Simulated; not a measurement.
# Ru3N3B, r2SCAN with spin-orbit coupling: a self-consistent calculation at fixed positions

Program: an electronic-structure code (development build), plane waves with its own PAW datasets. The cell is a known structure type with other elements put in, at an estimated volume. It was generated, and needn't be a real material.

## Input

Lengths are in Å, energies in eV and positions fractional. Keys for the starting density, mixing and convergence are left out.

```yaml
crystal:
  lattice:
    - [3.027773, 0.0, 0.0]
    - [0.0, 3.06722, 0.0]
    - [0.0, 0.0, 7.537377]
  atoms:
    - { symbol: Ru, position: [0.0, 0.0, 0.0] }
    - { symbol: Ru, position: [0.5, 0.5, 0.267] }
    - { symbol: Ru, position: [0.5, 0.5, 0.733] }
    - { symbol: "N", position: [0.5, 0.5, 0.0] }
    - { symbol: "N", position: [0.0, 0.0, 0.3263] }
    - { symbol: "N", position: [0.0, 0.0, 0.6737] }
    - { symbol: B, position: [0.0, 0.0, 0.5] }
kpoints:
  mp_grid: { grid: [6, 6, 3], shift: [0.5, 0.5, 0.0] }
magnetization:
  noncollinear: true
  spin_orbit: true
scf:
  occupations: { method: fermi_dirac }
hamiltonian:
  pseudopotentials: { kind: paw_fr }
  xc: r2scan
basis:
  ecutwfc: 500
```

## Result

- Free energy: -18958.8944 eV per cell, -2708.4135 eV per atom (its zero depends on the PAW datasets)
- Energy extrapolated to zero smearing: -18958.8129 eV per cell
- Valence electrons: 66
- k-points at the start of the run: 18
- Spin: spinor wavefunctions, with every site's spin moment under 0.01 μB

Electrons near each atom are the smooth valence density's integral over a sphere (radii in Å: Ru 1.40, N 1.02, B 1.15). The spheres may overlap, only waves up to 11 Å⁻¹ are summed, and the values aren't ionic charges.

| Atom | Electrons |
|---|---|
| Ru 1 | 15.33 |
| Ru 2 | 15.38 |
| Ru 3 | 15.38 |
| N 4 | 5.05 |
| N 5 | 5.28 |
| N 6 | 5.28 |
| B 7 | 4.66 |

Long-wave Fourier components of the smooth valence density, as its integral over the cell times exp(-iG·r), in electrons:

| h k l | d, Å | Re | Im |
|---|---|---|---|
| 0 0 1 | 7.537 | 9.27 | 0.00 |
| 0 0 2 | 3.769 | -9.78 | 0.00 |
| 0 1 0 | 3.067 | -5.06 | 0.00 |
| 1 0 0 | 3.028 | -5.00 | 0.00 |
| 0 1 1 | 2.841 | 3.75 | 0.00 |
| 0 1 -1 | 2.841 | 3.75 | 0.00 |
| 1 0 1 | 2.810 | 3.71 | 0.00 |
| 1 0 -1 | 2.810 | 3.71 | 0.00 |
| 0 0 3 | 2.513 | 20.8 | 0.00 |
| 0 1 2 | 2.379 | 17.4 | 0.00 |
| 0 1 -2 | 2.379 | 17.4 | 0.00 |
| 1 0 2 | 2.360 | 17.2 | 0.00 |
| 1 0 -2 | 2.360 | 17.2 | 0.00 |
| 1 1 0 | 2.155 | 27.3 | 0.00 |

This state isn't known to be the ground state.
